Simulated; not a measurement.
# ZnNiCu2, r2SCAN0: a self-consistent calculation at fixed positions

Program: an electronic-structure code (development build), plane waves with its own PAW datasets. The cell is strained, with displaced atoms. It was generated, and needn't be a real material.

## Input

Lengths are in Å, energies in eV and positions fractional. Keys for the starting density, mixing and convergence are left out.

```yaml
crystal:
  lattice:
    - [3.693405, -0.026115, 0.018818]
    - [-0.026115, 3.627303, 0.005987]
    - [0.018818, 0.005987, 3.672313]
  atoms:
    - { symbol: Zn, position: [0.467926, 0.541931, 0.98192] }
    - { symbol: Ni, position: [0.980029, 0.032874, 0.958683], spin: 2.0 }
    - { symbol: Cu, position: [0.978769, 0.47073, 0.496998], spin: 1.0 }
    - { symbol: Cu, position: [0.496979, 0.959889, 0.46786], spin: 1.0 }
kpoints:
  mp_grid: { grid: [5, 5, 5], shift: [0, 0, 0] }
magnetization:
  spin_polarized: true
scf:
  occupations: { method: fermi_dirac }
hamiltonian:
  pseudopotentials: { kind: paw }
  xc: r2scan0
basis:
  ecutwfc: 500
```

## Result

- Free energy: -22424.7180 eV per cell, -5606.1795 eV per atom (its zero depends on the PAW datasets)
- Energy extrapolated to zero smearing: -22424.7157 eV per cell
- Valence electrons: 68
- k-points at the start of the run: 63
- Spin: collinear
- Total spin moment of the cell: about 1.0 μB

Electrons near each atom are the smooth valence density's integral over a sphere (radii in Å: Zn 1.40, Ni 1.38, Cu 1.40). The spheres may overlap, only waves up to 11 Å⁻¹ are summed, and the values aren't ionic charges. The spin moments are the program's own, from other spheres that don't overlap.

| Atom | Electrons | Spin moment, μB |
|---|---|---|
| Zn 1 | 11.56 | 0.00 |
| Ni 2 | 17.63 | 1.01 |
| Cu 3 | 18.83 | 0.01 |
| Cu 4 | 18.82 | 0.00 |

Long-wave Fourier components of the smooth valence density, as the integral over the cell of the density times exp(-iG·r), in electrons:

| h k l | d, Å | Re | Im |
|---|---|---|---|
| 1 0 0 | 3.693 | 5.40 | 1.79 |
| 0 0 1 | 3.672 | -7.74 | 1.40 |
| 0 1 0 | 3.627 | 5.22 | 0.46 |
| 1 0 1 | 2.617 | 4.15 | 3.27 |
| 1 -1 0 | 2.606 | -8.03 | 11.5 |
| 1 0 -1 | 2.591 | 4.62 | -6.41 |
| 0 1 1 | 2.585 | 6.02 | -1.40 |
| 0 1 -1 | 2.576 | 3.86 | -1.25 |
| 1 1 0 | 2.569 | -5.76 | -9.36 |
| 1 -1 1 | 2.130 | 38.7 | 9.07 |
| 1 -1 -1 | 2.121 | 40.0 | -2.76 |
| 1 1 1 | 2.115 | 39.3 | 11.7 |
| 1 1 -1 | 2.096 | 39.9 | -0.50 |
| 2 0 0 | 1.847 | 35.9 | 7.99 |

This state isn't known to be the ground state.
